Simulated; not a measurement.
# Ca2Er2O4, a composed functional: a self-consistent calculation at fixed positions

Program: an electronic-structure code (development build), plane waves with its own PAW datasets. The cell is a known structure type with other elements put in, then strained and with its atoms displaced. It was generated, and needn't be a real material.

## Input

Lengths are in Å, energies in eV and positions fractional. Keys for the starting density, mixing and convergence are left out.

```yaml
crystal:
  lattice:
    - [0.001796, 4.807958, 0.024753]
    - [4.854763, 0.001796, 0.081813]
    - [2.33388, 2.376315, -5.311889]
  atoms:
    - { symbol: Ca, position: [0.496938, 0.502193, 0.010839] }
    - { symbol: Ca, position: [0.23784, 0.758451, 0.525165] }
    - { symbol: Er, position: [0.990752, 0.032251, 0.99655] }
    - { symbol: Er, position: [0.726302, 0.255366, 0.539621] }
    - { symbol: O, position: [0.250389, 0.218184, 0.537436] }
    - { symbol: O, position: [0.988855, 0.440259, 0.059825] }
    - { symbol: O, position: [0.502999, 0.055449, 0.934183] }
    - { symbol: O, position: [0.747425, 0.726601, 0.48877] }
kpoints:
  mp_grid: { grid: [4, 4, 4], shift: [0.5, 0.5, 0.5] }
magnetization:
  spin_polarized: false
scf:
  occupations: { method: methfessel_paxton, width: 0.0263 }
hamiltonian:
  pseudopotentials: { kind: paw }
  xc: { exchange: r2scan, correlation: pbe }
basis:
  ecutwfc: 500
```

## Result

- Free energy: -30119.8773 eV per cell, -3764.9847 eV per atom (its zero depends on the PAW datasets)
- Energy extrapolated to zero smearing: -30119.8783 eV per cell
- Valence electrons: 88
- k-points at the start of the run: 32
- Spin: not polarised

Electrons near each atom are the smooth valence density's integral over a sphere (radii in Å: Ca 1.40, Er 1.40, O 0.95). The spheres may overlap, only waves up to 11 Å⁻¹ are summed, and the values aren't ionic charges.

| Atom | Electrons |
|---|---|
| Ca 1 | 8.52 |
| Ca 2 | 8.55 |
| Er 3 | 20.16 |
| Er 4 | 20.25 |
| O 5 | 5.69 |
| O 6 | 5.69 |
| O 7 | 5.73 |
| O 8 | 5.68 |

Long-wave Fourier components of the smooth valence density, as its integral over the cell times exp(-iG·r), in electrons:

| h k l | d, Å | Re | Im |
|---|---|---|---|
| 0 0 1 | 5.363 | -0.07 | 6.91 |
| 0 1 0 | 4.479 | 10.2 | -17.8 |
| 1 0 0 | 4.404 | 8.26 | 11.6 |
| 1 0 1 | 4.370 | 11.1 | -12.5 |
| 0 1 1 | 4.365 | 14.9 | 7.76 |
| 1 1 1 | 3.416 | -0.04 | 1.06 |
| 1 -1 0 | 3.414 | 0.15 | -1.15 |
| 0 1 -1 | 2.927 | 4.45 | -1.60 |
| 1 1 0 | 2.923 | 22.4 | -2.21 |
| 1 -1 1 | 2.902 | 23.6 | 4.63 |
| 1 0 -1 | 2.883 | 11.8 | -4.07 |
| 1 -1 -1 | 2.859 | 19.6 | 12.2 |
| 1 0 2 | 2.855 | 9.93 | 4.49 |
| 1 1 2 | 2.841 | 21.0 | -9.69 |

This state isn't known to be the ground state.
